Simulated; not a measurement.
# Rb, PBE: a self-consistent calculation at fixed positions

Program: an electronic-structure code (development build), plane waves with its own PAW datasets. The system is an isolated atom, molecule or cluster in a periodic box.

## Input

Lengths are in Å, energies in eV and positions fractional. Keys for the starting density, mixing and convergence are left out.

```yaml
crystal:
  lattice:
    - [8.124732, 0.0, 0.0]
    - [0.0, 7.863447, 0.0]
    - [0.0, 0.0, 8.170002]
  atoms:
    - { symbol: Rb, position: [0.5, 0.5, 0.5], spin: 1.0 }
kpoints:
  mp_grid: { grid: [1, 1, 1], shift: [0.0, 0.0, 0.0] }
magnetization:
  spin_polarized: true
scf:
  occupations: { method: gaussian, width: 0.1175 }
hamiltonian:
  pseudopotentials: { kind: paw }
  xc: pbe
basis:
  ecutwfc: 420
```

## Result

- Free energy: -3266.9378 eV per cell, -3266.9378 eV per atom (its zero depends on the PAW datasets)
- Energy extrapolated to zero smearing: -3266.9378 eV per cell
- Valence electrons: 9
- k-points at the start of the run: 1
- Spin: collinear
- Total spin moment of the cell: about 1.0 μB

Electrons near each atom are the smooth valence density's integral over a sphere (radii in Å: Rb 1.40). The spheres may overlap, only waves up to 11 Å⁻¹ are summed, and the values aren't ionic charges. The spin moments are the program's own, from other spheres that don't overlap.

| Atom | Electrons | Spin moment, μB |
|---|---|---|
| Rb 1 | 7.41 | 0.70 |

Long-wave Fourier components of the smooth valence density, as its integral over the cell times exp(-iG·r), in electrons:

| h k l | d, Å | Re | Im |
|---|---|---|---|
| 0 0 1 | 8.170 | -7.67 | 0.00 |
| 1 0 0 | 8.125 | -7.66 | 0.00 |
| 0 1 0 | 7.863 | -7.56 | 0.00 |
| 1 0 1 | 5.761 | 6.81 | 0.00 |
| 1 0 -1 | 5.761 | 6.81 | 0.00 |
| 0 1 1 | 5.666 | 6.75 | 0.00 |
| 0 1 -1 | 5.666 | 6.75 | 0.00 |
| 1 1 0 | 5.650 | 6.74 | 0.00 |
| 1 -1 0 | 5.650 | 6.74 | 0.00 |
| 1 1 1 | 4.647 | -6.11 | 0.00 |
| 1 1 -1 | 4.647 | -6.11 | 0.00 |
| 1 -1 1 | 4.647 | -6.11 | 0.00 |
| 1 -1 -1 | 4.647 | -6.11 | 0.00 |
| 0 0 2 | 4.085 | 5.66 | 0.00 |

This state isn't known to be the ground state.
